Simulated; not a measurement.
# Nd2Cu2Si2, PBE: a self-consistent calculation at fixed positions

Program: an electronic-structure code (development build), plane waves with its own PAW datasets. The cell matches entry 1542215 of the Crystallography Open Database, at 1.008 times its volume per atom.

## Input

Lengths are in Å, energies in eV and positions fractional. Keys for the starting density, mixing and convergence are left out.

```yaml
crystal:
  lattice:
    - [4.220674, 0.0, 0.0]
    - [-2.110337, 3.655214, 0.0]
    - [0.0, 0.0, 7.841833]
  atoms:
    - { symbol: Nd, position: [0.0, 0.0, 0.0] }
    - { symbol: Nd, position: [0.0, 0.0, 0.5] }
    - { symbol: Cu, position: [0.3333, 0.6667, 0.25] }
    - { symbol: Cu, position: [0.6666, 0.3333, 0.75] }
    - { symbol: Si, position: [0.3333, 0.6667, 0.75] }
    - { symbol: Si, position: [0.6666, 0.3333, 0.25] }
kpoints:
  mp_grid: { grid: [5, 5, 3], shift: [0.0, 0.0, 0.0] }
magnetization:
  spin_polarized: false
scf:
  occupations: { method: fermi_dirac }
  lower_state_search: "off"
hamiltonian:
  pseudopotentials: { kind: paw }
  xc: pbe
basis:
  ecutwfc: 420
```

## Result

- Free energy: -29184.3342 eV per cell, -4864.0557 eV per atom (its zero depends on the PAW datasets)
- Energy extrapolated to zero smearing: -29183.7142 eV per cell
- Valence electrons: 74
- k-points at the start of the run: 18
- Spin: not polarised

Electrons near each atom are the smooth valence density's integral over a sphere (radii in Å: Nd 1.40, Cu 1.40, Si 1.40). The spheres may overlap, only waves up to 11 Å⁻¹ are summed, and the values aren't ionic charges.

| Atom | Electrons |
|---|---|
| Nd 1 | 11.54 |
| Nd 2 | 11.54 |
| Cu 3 | 18.69 |
| Cu 4 | 18.69 |
| Si 5 | 3.43 |
| Si 6 | 3.43 |

Long-wave Fourier components of the smooth valence density, as its integral over the cell times exp(-iG·r), in electrons:

| h k l | d, Å | Re | Im |
|---|---|---|---|
| 0 0 2 | 3.921 | -18.8 | 0.00 |
| 0 1 0 | 3.655 | -1.30 | 0.00 |
| 1 0 0 | 3.655 | -1.31 | -0.01 |
| 1 -1 0 | 3.655 | -1.31 | -0.01 |
| 0 1 1 | 3.313 | 23.8 | 0.00 |
| 0 1 -1 | 3.313 | -23.8 | 0.00 |
| 1 0 1 | 3.313 | -23.8 | -0.01 |
| 1 0 -1 | 3.313 | 23.8 | 0.01 |
| 1 -1 1 | 3.313 | 23.8 | 0.01 |
| 1 -1 -1 | 3.313 | -23.8 | -0.01 |
| 0 1 2 | 2.674 | 25.5 | 0.00 |
| 0 1 -2 | 2.674 | 25.5 | 0.00 |
| 1 0 2 | 2.674 | 25.5 | 0.00 |
| 1 0 -2 | 2.674 | 25.5 | 0.00 |

This state isn't known to be the ground state.
